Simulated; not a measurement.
# Ge2Se2, r2SCAN: a self-consistent calculation at fixed positions

Program: an electronic-structure code (development build), plane waves with its own PAW datasets. The cell is a known structure type with other elements put in, then strained and with its atoms displaced. It was generated, and needn't be a real material.

## Input

Lengths are in Å, energies in eV and positions fractional. Keys for the starting density, mixing and convergence are left out.

```yaml
crystal:
  lattice:
    - [3.841853, 0.029088, -0.112041]
    - [0.029088, 3.371916, 0.106278]
    - [-0.199149, 0.188905, 6.575734]
  atoms:
    - { symbol: Ge, position: [0.981177, 0.508819, 0.19226] }
    - { symbol: Ge, position: [0.543902, 0.081289, 0.793901] }
    - { symbol: Se, position: [0.012763, 0.472014, 0.681342] }
    - { symbol: Se, position: [0.478295, 0.042726, 0.289666] }
kpoints:
  mp_grid: { grid: [5, 5, 3], shift: [0.0, 0.0, 0.0] }
magnetization:
  spin_polarized: false
scf:
  occupations: { method: fermi_dirac, width: 0.04 }
  lower_state_search: "off"
hamiltonian:
  pseudopotentials: { kind: paw }
  xc: r2scan
basis:
  ecutwfc: 500
```

## Result

- Free energy: -19561.0503 eV per cell, -4890.2626 eV per atom (its zero depends on the PAW datasets)
- Energy extrapolated to zero smearing: -19561.0437 eV per cell
- Valence electrons: 60
- k-points at the start of the run: 38
- Spin: not polarised

Electrons near each atom are the smooth valence density's integral over a sphere (radii in Å: Ge 1.40, Se 1.40). The spheres may overlap, only waves up to 11 Å⁻¹ are summed, and the values aren't ionic charges.

| Atom | Electrons |
|---|---|
| Ge 1 | 12.69 |
| Ge 2 | 12.74 |
| Se 3 | 15.11 |
| Se 4 | 15.11 |

Long-wave Fourier components of the smooth valence density, as the integral over the cell of the density times exp(-iG·r), in electrons:

| h k l | d, Å | Re | Im |
|---|---|---|---|
| 0 0 1 | 6.558 | -1.75 | -0.54 |
| 1 0 0 | 3.836 | 0.40 | 1.53 |
| 1 0 -1 | 3.402 | 1.14 | -0.97 |
| 0 1 0 | 3.367 | -1.47 | -9.49 |
| 0 0 2 | 3.279 | -33.7 | -4.64 |
| 1 0 1 | 3.228 | -3.27 | 4.76 |
| 0 1 1 | 3.072 | 4.77 | -2.48 |
| 0 1 -1 | 2.924 | -3.09 | 3.26 |
| 1 0 -2 | 2.570 | 3.34 | 21.1 |
| 1 1 0 | 2.555 | -34.2 | 5.93 |
| 1 -1 0 | 2.507 | -34.9 | -4.83 |
| 0 1 2 | 2.424 | 0.51 | 27.1 |
| 1 0 2 | 2.421 | 2.21 | -22.4 |
| 1 -1 -1 | 2.411 | 5.79 | -1.08 |

This state isn't known to be the ground state.
